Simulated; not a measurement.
# Sb4As2S4, a composed functional: a self-consistent calculation at fixed positions

Program: an electronic-structure code (development build), plane waves with its own PAW datasets. The cell is strained, with displaced atoms. It was generated, and needn't be a real material.

## Input

Lengths are in Å, energies in eV and positions fractional. Keys for the starting density, mixing and convergence are left out.

```yaml
crystal:
  lattice:
    - [-0.050043, 3.955257, 0.093447]
    - [5.434066, -2.045571, 0.022294]
    - [-0.217534, 1.711581, -10.782016]
  atoms:
    - { symbol: Sb, position: [0.836874, 0.740842, 0.813154] }
    - { symbol: Sb, position: [0.078959, 0.25018, 0.168729] }
    - { symbol: Sb, position: [0.819583, 0.213106, 0.575764] }
    - { symbol: Sb, position: [0.233168, 0.691764, 0.382979] }
    - { symbol: As, position: [0.295519, 0.747953, 0.986956] }
    - { symbol: As, position: [0.544314, 0.221742, 0.022797] }
    - { symbol: S, position: [0.218189, 0.203895, 0.792571] }
    - { symbol: S, position: [0.886058, 0.844728, 0.257978] }
    - { symbol: S, position: [0.600926, 0.801477, 0.610183] }
    - { symbol: S, position: [0.454088, 0.305488, 0.413924] }
kpoints:
  mp_grid: { grid: [5, 4, 2], shift: [0.0, 0.5, 0.0] }
magnetization:
  spin_polarized: false
scf:
  occupations: { method: gaussian, width: 0.0417 }
  lower_state_search: "off"
hamiltonian:
  pseudopotentials: { kind: paw }
  xc: { exchange: { rpbe: 0.34, slater: 0.66 }, correlation: pbe }
basis:
  ecutwfc: 420
```

## Result

- Free energy: -38445.1659 eV per cell, -3844.5166 eV per atom (its zero depends on the PAW datasets)
- Energy extrapolated to zero smearing: -38445.1649 eV per cell
- Valence electrons: 114
- k-points at the start of the run: 20
- Spin: not polarised

Electrons near each atom are the smooth valence density's integral over a sphere (radii in Å: Sb 1.40, As 1.40, S 1.32). The spheres may overlap, only waves up to 11 Å⁻¹ are summed, and the values aren't ionic charges.

| Atom | Electrons |
|---|---|
| Sb 1 | 13.01 |
| Sb 2 | 13.23 |
| Sb 3 | 13.06 |
| Sb 4 | 12.93 |
| As 5 | 13.88 |
| As 6 | 14.10 |
| S 7 | 5.11 |
| S 8 | 5.35 |
| S 9 | 5.36 |
| S 10 | 5.21 |

Long-wave Fourier components of the smooth valence density, as its integral over the cell times exp(-iG·r), in electrons:

| h k l | d, Å | Re | Im |
|---|---|---|---|
| 0 0 1 | 10.816 | 10.0 | -2.63 |
| 0 0 2 | 5.408 | 12.9 | 1.29 |
| 0 1 0 | 5.406 | 3.59 | -0.94 |
| 0 1 -1 | 4.897 | 11.4 | -3.44 |
| 0 1 1 | 4.776 | -5.50 | 3.70 |
| 0 1 -2 | 3.885 | 31.7 | 1.03 |
| 0 1 2 | 3.764 | -31.2 | -15.0 |
| 1 -1 0 | 3.710 | -10.5 | 4.65 |
| 1 -1 1 | 3.666 | 8.76 | -6.45 |
| 1 0 0 | 3.662 | 2.94 | -4.75 |
| 0 0 3 | 3.605 | 5.85 | -2.83 |
| 1 0 1 | 3.594 | -25.1 | -11.3 |
| 1 -1 -1 | 3.371 | -3.78 | -17.1 |
| 1 0 -1 | 3.354 | 10.3 | -6.46 |

This state isn't known to be the ground state.
